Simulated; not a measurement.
# Hg6I2C2, PBE: a self-consistent calculation at fixed positions

Program: an electronic-structure code (development build), plane waves with its own PAW datasets. The cell is a known structure type with other elements put in, then strained and with its atoms displaced. It was generated, and needn't be a real material.

## Input

Lengths are in Å, energies in eV and positions fractional. Keys for the starting density, mixing and convergence are left out.

```yaml
crystal:
  lattice:
    - [3.504622, 6.064485, 0.007559]
    - [-3.501107, 6.062456, 0.003943]
    - [0.003219, 0.00591, 6.235687]
  atoms:
    - { symbol: Hg, position: [0.167972, 0.145015, 0.230537] }
    - { symbol: Hg, position: [0.880032, 0.27045, 0.669146] }
    - { symbol: Hg, position: [0.710871, 0.150578, 0.21959] }
    - { symbol: Hg, position: [0.87731, 0.833285, 0.759019] }
    - { symbol: Hg, position: [0.163519, 0.682926, 0.277315] }
    - { symbol: Hg, position: [0.311497, 0.845811, 0.750778] }
    - { symbol: I, position: [0.681795, 0.621189, 0.229514] }
    - { symbol: I, position: [0.324879, 0.341036, 0.756492] }
    - { symbol: C, position: [0.016469, 0.012496, 0.985938] }
    - { symbol: C, position: [0.996742, 0.004246, 0.454033] }
kpoints:
  mp_grid: { grid: [3, 3, 3], shift: [0.0, 0.0, 0.5] }
magnetization:
  spin_polarized: false
scf:
  occupations: { method: fermi_dirac, width: 0.0541 }
  lower_state_search: "off"
hamiltonian:
  pseudopotentials: { kind: paw }
  xc: pbe
total_charge: -1
basis:
  ecutwfc: 420
```

## Result

- Free energy: -98387.8347 eV per cell, -9838.7835 eV per atom (its zero depends on the PAW datasets)
- Energy extrapolated to zero smearing: -98387.8128 eV per cell
- Valence electrons: 163
- k-points at the start of the run: 14
- Spin: not polarised

Electrons near each atom are the smooth valence density's integral over a sphere (radii in Å: Hg 1.40, I 1.40, C 1.06). The spheres may overlap, only waves up to 11 Å⁻¹ are summed, and the values aren't ionic charges.

| Atom | Electrons |
|---|---|
| Hg 1 | 18.59 |
| Hg 2 | 18.67 |
| Hg 3 | 18.60 |
| Hg 4 | 18.55 |
| Hg 5 | 18.58 |
| Hg 6 | 18.57 |
| I 7 | 15.08 |
| I 8 | 15.07 |
| C 9 | 3.42 |
| C 10 | 3.57 |

Long-wave Fourier components of the smooth valence density, as its integral over the cell times exp(-iG·r), in electrons:

| h k l | d, Å | Re | Im |
|---|---|---|---|
| 0 0 1 | 6.236 | -2.36 | -2.11 |
| 1 0 0 | 6.068 | 26.4 | -5.34 |
| 0 1 0 | 6.065 | 18.7 | -2.36 |
| 1 1 0 | 6.064 | 24.9 | -2.04 |
| 1 0 1 | 4.353 | -1.27 | 1.77 |
| 1 1 1 | 4.351 | -9.89 | 0.78 |
| 0 1 1 | 4.348 | 0.23 | 7.02 |
| 0 1 -1 | 4.348 | 7.93 | -1.91 |
| 1 0 -1 | 4.345 | -12.6 | -2.75 |
| 1 1 -1 | 4.343 | -1.57 | 6.47 |
| 1 -1 0 | 3.503 | 3.21 | 0.52 |
| 2 1 0 | 3.502 | 3.56 | 6.60 |
| 1 2 0 | 3.500 | 1.67 | -1.29 |
| 0 0 2 | 3.118 | -85.1 | -13.0 |

This state isn't known to be the ground state.
